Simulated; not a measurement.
# Se4TiZr, HSE06: a self-consistent calculation at fixed positions

Program: an electronic-structure code (development build), plane waves with its own PAW datasets. The cell matches entry 1523424 of the Crystallography Open Database, at 0.986 times its volume per atom.

## Input

Lengths are in Å, energies in eV and positions fractional. Keys for the starting density, mixing and convergence are left out.

```yaml
crystal:
  lattice:
    - [6.070288, 0.0, 0.0]
    - [0.0, 3.651129, 0.0]
    - [0.0, 0.0, 6.169801]
  atoms:
    - { symbol: Se, position: [0.25, 0.0, 0.33] }
    - { symbol: Se, position: [0.75, 0.0, 0.67] }
    - { symbol: Ti, position: [0.0, 0.0, 0.0], spin: 1.0 }
    - { symbol: Se, position: [0.25, 0.5, 0.83] }
    - { symbol: Se, position: [0.75, 0.5, 0.17] }
    - { symbol: Zr, position: [0.0, 0.5, 0.5] }
kpoints:
  mp_grid: { grid: [2, 3, 2], shift: [0, 0, 0] }
magnetization:
  spin_polarized: true
scf:
  occupations: { method: fermi_dirac }
hamiltonian:
  pseudopotentials: { kind: paw }
  xc: hse06
basis:
  ecutwfc: 420
```

## Result

The hybrid ran on the mesh above. Its free energy and density were then corrected to a 3×5×3 mesh, by adding the change that a PBE run showed between the two meshes.

- Free energy: -28575.0210 eV per cell, -4762.5035 eV per atom (its zero depends on the PAW datasets)
- Valence electrons: 88
- k-points at the start of the run: 8
- Spin: collinear, with every site's spin moment under 0.01 μB

Electrons near each atom are the smooth valence density's integral over a sphere (radii in Å: Se 1.40, Ti 1.40, Zr 1.40). The spheres may overlap, only waves up to 11 Å⁻¹ are summed, and the values aren't ionic charges.

| Atom | Electrons |
|---|---|
| Se 1 | 15.22 |
| Se 2 | 15.22 |
| Ti 3 | 10.83 |
| Se 4 | 15.17 |
| Se 5 | 15.17 |
| Zr 6 | 10.21 |

Long-wave Fourier components of the smooth valence density, as its integral over the cell times exp(-iG·r), in electrons:

| h k l | d, Å | Re | Im |
|---|---|---|---|
| 0 0 1 | 6.170 | 0.52 | 0.00 |
| 1 0 0 | 6.070 | 19.9 | 0.00 |
| 1 0 1 | 4.327 | 0.80 | 0.00 |
| 1 0 -1 | 4.327 | 0.88 | 0.00 |
| 0 1 0 | 3.651 | 1.06 | 0.00 |
| 0 1 1 | 3.142 | -8.12 | 0.00 |
| 0 1 -1 | 3.142 | -8.12 | 0.00 |
| 1 1 0 | 3.129 | 1.26 | 0.00 |
| 1 -1 0 | 3.129 | 1.26 | 0.00 |
| 0 0 2 | 3.085 | -10.5 | 0.00 |
| 2 0 0 | 3.035 | -30.8 | 0.00 |
| 1 1 1 | 2.791 | -24.4 | 0.00 |
| 1 1 -1 | 2.791 | 48.4 | 0.00 |
| 1 -1 1 | 2.791 | -24.4 | 0.00 |

This state isn't known to be the ground state.
